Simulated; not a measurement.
# NiTe2, PBE +U: a self-consistent calculation at fixed positions

Program: an electronic-structure code (development build), plane waves with its own PAW datasets. The cell matches entry 9000030 of the Crystallography Open Database, at 0.983 times its volume per atom.

## Input

Lengths are in Å, energies in eV and positions fractional. Keys for the starting density, mixing and convergence are left out.

```yaml
crystal:
  lattice:
    - [3.812592, 0.0, 0.0]
    - [-1.906296, 3.301804, 0.0]
    - [0.0, 0.0, 5.224295]
  atoms:
    - { symbol: Ni, position: [0.0, 0.0, 0.0] }
    - { symbol: Te, position: [0.33333, 0.66667, 0.25] }
    - { symbol: Te, position: [0.66667, 0.33333, 0.75] }
kpoints:
  mp_grid: { grid: [5, 5, 4], shift: [0.0, 0.0, 0.5] }
magnetization:
  spin_polarized: false
scf:
  occupations: { method: fermi_dirac, width: 0.0969 }
  lower_state_search: "off"
hamiltonian:
  pseudopotentials: { kind: paw }
  xc: pbe
  hubbard:
    projectors: all-electron-ortho-atomic
    sites: [{ species: Ni, l: d, u_eff: 6.25 }]
basis:
  ecutwfc: 420
```

## Result

- Free energy: -19797.6042 eV per cell, -6599.2014 eV per atom (its zero depends on the PAW datasets)
- Energy extrapolated to zero smearing: -19797.5865 eV per cell
- Valence electrons: 50
- k-points at the start of the run: 14
- Spin: not polarised

Electrons near each atom are the smooth valence density's integral over a sphere (radii in Å: Ni 1.38, Te 1.40). The spheres may overlap, only waves up to 11 Å⁻¹ are summed, and the values aren't ionic charges.

| Atom | Electrons |
|---|---|
| Ni 1 | 18.05 |
| Te 2 | 14.10 |
| Te 3 | 14.10 |

Eigenvalues of the Hubbard occupation matrices (for one spin):

- Ni 1 3d: 0.80 0.80 0.97 0.97 0.97

Long-wave Fourier components of the smooth valence density, as its integral over the cell times exp(-iG·r), in electrons:

| h k l | d, Å | Re | Im |
|---|---|---|---|
| 0 0 1 | 5.224 | 16.3 | 0.00 |
| 0 1 0 | 3.302 | 4.22 | 0.00 |
| 1 0 0 | 3.302 | 4.22 | 0.00 |
| 1 -1 0 | 3.302 | 4.22 | 0.00 |
| 0 1 1 | 2.791 | 28.4 | 0.00 |
| 0 1 -1 | 2.791 | -1.96 | 0.00 |
| 1 0 1 | 2.791 | -1.96 | 0.00 |
| 1 0 -1 | 2.791 | 28.4 | 0.00 |
| 1 -1 1 | 2.791 | 28.4 | 0.00 |
| 1 -1 -1 | 2.791 | -1.96 | 0.00 |
| 0 0 2 | 2.612 | -3.67 | 0.00 |
| 0 1 2 | 2.049 | 16.9 | 0.00 |
| 0 1 -2 | 2.049 | 16.9 | 0.00 |
| 1 0 2 | 2.049 | 16.9 | 0.00 |

This state isn't known to be the ground state.
